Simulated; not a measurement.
# La4CuLiO8, PBEsol: a self-consistent calculation at fixed positions

Program: an electronic-structure code (development build), plane waves with its own PAW datasets. The cell is disordered. It was generated, and needn't be a real material.

## Input

Lengths are in Å, energies in eV and positions fractional. Keys for the starting density, mixing and convergence are left out.

```yaml
crystal:
  lattice:
    - [5.114505, -1.177442, 0.849338]
    - [0.363599, 6.298571, 0.02922]
    - [1.006049, 0.106145, 5.99673]
  atoms:
    - { symbol: La, position: [0.761817, 0.723713, 0.356961] }
    - { symbol: La, position: [0.076974, 0.092915, 0.787584] }
    - { symbol: La, position: [0.338219, 0.330321, 0.26181] }
    - { symbol: La, position: [0.216038, 0.612186, 0.806258] }
    - { symbol: Cu, position: [0.271793, 0.762784, 0.34799] }
    - { symbol: Li, position: [0.445568, 0.969736, 0.987005] }
    - { symbol: O, position: [0.798882, 0.343765, 0.988261] }
    - { symbol: O, position: [0.693877, 0.697339, 0.788039] }
    - { symbol: O, position: [0.831884, 0.462502, 0.680277] }
    - { symbol: O, position: [0.687175, 0.959465, 0.670159] }
    - { symbol: O, position: [0.853574, 0.167283, 0.183985] }
    - { symbol: O, position: [0.94493, 0.420907, 0.17946] }
    - { symbol: O, position: [0.525273, 0.377719, 0.840008] }
    - { symbol: O, position: [0.560486, 0.021812, 0.2622] }
kpoints:
  mp_grid: { grid: [4, 3, 3], shift: [0.0, 0.5, 0.0] }
magnetization:
  spin_polarized: false
scf:
  occupations: { method: fermi_dirac }
  lower_state_search: "off"
hamiltonian:
  pseudopotentials: { kind: paw }
  xc: pbesol
basis:
  ecutwfc: 420
```

## Result

- Free energy: -35910.6431 eV per cell, -2565.0459 eV per atom (its zero depends on the PAW datasets)
- Energy extrapolated to zero smearing: -35910.5300 eV per cell
- Valence electrons: 114
- k-points at the start of the run: 19
- Spin: not polarised

Electrons near each atom are the smooth valence density's integral over a sphere (radii in Å: La 1.40, Cu 1.40, Li 1.40, O 0.95). The spheres may overlap, only waves up to 11 Å⁻¹ are summed, and the values aren't ionic charges.

| Atom | Electrons |
|---|---|
| La 1 | 8.46 |
| La 2 | 8.37 |
| La 3 | 8.39 |
| La 4 | 8.48 |
| Cu 5 | 18.92 |
| Li 6 | 3.46 |
| O 7 | 5.64 |
| O 8 | 5.48 |
| O 9 | 5.53 |
| O 10 | 5.53 |
| O 11 | 5.65 |
| O 12 | 5.71 |
| O 13 | 5.59 |
| O 14 | 5.67 |

Long-wave Fourier components of the smooth valence density, as the integral over the cell of the density times exp(-iG·r), in electrons:

| h k l | d, Å | Re | Im |
|---|---|---|---|
| 0 1 0 | 6.198 | -6.46 | 8.64 |
| 0 0 1 | 5.753 | 0.26 | -8.25 |
| 1 0 0 | 4.963 | -1.53 | 1.38 |
| 1 0 1 | 4.554 | -8.68 | 10.5 |
| 0 1 1 | 4.417 | -0.94 | -25.0 |
| 1 -1 0 | 4.278 | -17.9 | 6.05 |
| 0 1 -1 | 4.042 | -8.84 | -14.6 |
| 1 -1 1 | 3.856 | 4.17 | 17.3 |
| 1 1 0 | 3.567 | 7.01 | -6.55 |
| 1 1 1 | 3.509 | 2.97 | -5.90 |
| 1 0 -1 | 3.272 | 14.6 | 5.45 |
| 1 -1 -1 | 3.124 | -2.88 | -19.5 |
| 0 2 0 | 3.099 | -9.35 | 5.77 |
| 1 0 2 | 2.933 | 20.8 | -8.33 |

This state isn't known to be the ground state.
